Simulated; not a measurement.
# K2O2Ni, HSE06: a self-consistent calculation at fixed positions

Program: an electronic-structure code (development build), plane waves with its own PAW datasets. The cell is a known structure type with other elements put in, at an estimated volume. It was generated, and needn't be a real material.

## Input

Lengths are in Å, energies in eV and positions fractional. Keys for the starting density, mixing and convergence are left out.

```yaml
crystal:
  lattice:
    - [0.0, 3.981822, 0.0]
    - [3.981822, 0.0, 0.0]
    - [1.990911, 1.990911, -6.282408]
  atoms:
    - { symbol: K, position: [0.3451, 0.3451, 0.3098], spin: 0.0 }
    - { symbol: K, position: [0.6549, 0.6549, 0.6902], spin: 0.0 }
    - { symbol: O, position: [0.1273, 0.1273, 0.7454], spin: 0.0 }
    - { symbol: O, position: [0.8727, 0.8727, 0.2546], spin: 0.0 }
    - { symbol: Ni, position: [0.0, 0.0, 0.0], spin: 2.0 }
kpoints:
  mp_grid: { grid: [3, 3, 2], shift: [0, 0, 0] }
magnetization:
  spin_polarized: true
scf:
  occupations: { method: cold, width: 0.0397 }
hamiltonian:
  pseudopotentials: { kind: paw }
  xc: hse06
basis:
  ecutwfc: 420
```

## Result

The hybrid ran on the mesh above. Its free energy and density were then corrected to a 5×5×3 mesh, by adding the change that a PBE run showed between the two meshes.

- Free energy: -10050.6483 eV per cell, -2010.1297 eV per atom (its zero depends on the PAW datasets)
- Valence electrons: 48
- k-points at the start of the run: 8
- Spin: collinear
- Total spin moment of the cell: about 2.0 μB

Electrons near each atom are the smooth valence density's integral over a sphere (radii in Å: K 1.40, O 0.95, Ni 1.38). The spheres may overlap, only waves up to 11 Å⁻¹ are summed, and the values aren't ionic charges. The spin moments are the program's own, from other spheres that don't overlap.

| Atom | Electrons | Spin moment, μB |
|---|---|---|
| K 1 | 7.86 | 0.00 |
| K 2 | 7.86 | 0.00 |
| O 3 | 5.80 | 0.25 |
| O 4 | 5.80 | 0.25 |
| Ni 5 | 19.37 | 1.35 |

Long-wave Fourier components of the smooth valence density, as its integral over the cell times exp(-iG·r), in electrons:

| h k l | d, Å | Re | Im |
|---|---|---|---|
| 0 0 1 | 6.282 | 10.8 | 0.00 |
| 0 1 0 | 3.796 | 15.2 | 0.00 |
| 0 1 1 | 3.796 | 15.2 | 0.00 |
| 1 0 0 | 3.796 | 15.2 | 0.00 |
| 1 0 1 | 3.796 | 15.2 | 0.00 |
| 0 0 2 | 3.141 | -3.42 | 0.00 |
| 0 1 2 | 2.886 | 16.2 | 0.00 |
| 0 1 -1 | 2.886 | 16.2 | 0.00 |
| 1 0 2 | 2.886 | 16.2 | 0.00 |
| 1 0 -1 | 2.886 | 16.2 | 0.00 |
| 1 1 1 | 2.816 | 31.2 | 0.00 |
| 1 -1 0 | 2.816 | 31.2 | 0.00 |
| 1 1 0 | 2.569 | 8.86 | 0.00 |
| 1 1 2 | 2.569 | 8.86 | 0.00 |

This state isn't known to be the ground state.
